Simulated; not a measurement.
# PBO4, PBE: a self-consistent calculation at fixed positions

Program: an electronic-structure code (development build), plane waves with its own PAW datasets. The cell is a slab in vacuum. It was generated, and needn't be a real material.

## Input

Lengths are in Å, energies in eV and positions fractional. Keys for the starting density, mixing and convergence are left out.

```yaml
crystal:
  lattice:
    - [4.456504, 0.0, 0.0]
    - [-2.033302, 3.844303, 0.0]
    - [0.0, 0.0, 20.14583672]
  atoms:
    - { symbol: P, position: [0.756705, 0.15556, 0.51093503] }
    - { symbol: B, position: [0.39749, 0.470971, 0.55723714] }
    - { symbol: O, position: [0.636107, 0.349183, 0.55965678] }
    - { symbol: O, position: [0.085667, 0.190042, 0.53386365] }
    - { symbol: O, position: [0.492259, 0.759919, 0.5098414] }
    - { symbol: O, position: [0.798968, 0.317172, 0.44034323] }
kpoints:
  mp_grid: { grid: [5, 5, 1], shift: [0.5, 0.0, 0.0] }
magnetization:
  spin_polarized: false
scf:
  occupations: { method: fermi_dirac }
hamiltonian:
  pseudopotentials: { kind: paw }
  xc: pbe
basis:
  ecutwfc: 420
```

## Result

- Free energy: -3181.3936 eV per cell, -530.2323 eV per atom (its zero depends on the PAW datasets)
- Energy extrapolated to zero smearing: -3181.3926 eV per cell
- Valence electrons: 32
- k-points at the start of the run: 13
- Spin: not polarised

Electrons near each atom are the smooth valence density's integral over a sphere (radii in Å: P 1.39, B 1.15, O 0.95). The spheres may overlap, only waves up to 11 Å⁻¹ are summed, and the values aren't ionic charges.

| Atom | Electrons |
|---|---|
| P 1 | 9.78 |
| B 2 | 4.54 |
| O 3 | 6.07 |
| O 4 | 6.09 |
| O 5 | 5.94 |
| O 6 | 5.71 |

Long-wave Fourier components of the smooth valence density, as its integral over the cell times exp(-iG·r), in electrons:

| h k l | d, Å | Re | Im |
|---|---|---|---|
| 0 0 1 | 20.146 | -30.4 | 2.81 |
| 0 0 2 | 10.073 | 26.1 | -5.26 |
| 0 0 3 | 6.715 | -19.9 | 7.07 |
| 0 0 4 | 5.037 | 12.8 | -8.13 |
| 0 0 5 | 4.029 | -6.18 | 8.45 |
| 1 0 0 | 3.939 | -3.60 | 7.35 |
| 1 0 1 | 3.866 | 4.53 | -8.35 |
| 1 0 -1 | 3.866 | 2.37 | -5.20 |
| 0 1 0 | 3.844 | -3.10 | -10.6 |
| 0 1 1 | 3.776 | 3.41 | 9.48 |
| 0 1 -1 | 3.776 | 1.97 | 10.1 |
| 1 -1 0 | 3.770 | -3.28 | 4.43 |
| 1 -1 1 | 3.706 | 3.34 | -2.11 |
| 1 -1 -1 | 3.706 | 2.62 | -7.17 |

This state isn't known to be the ground state.
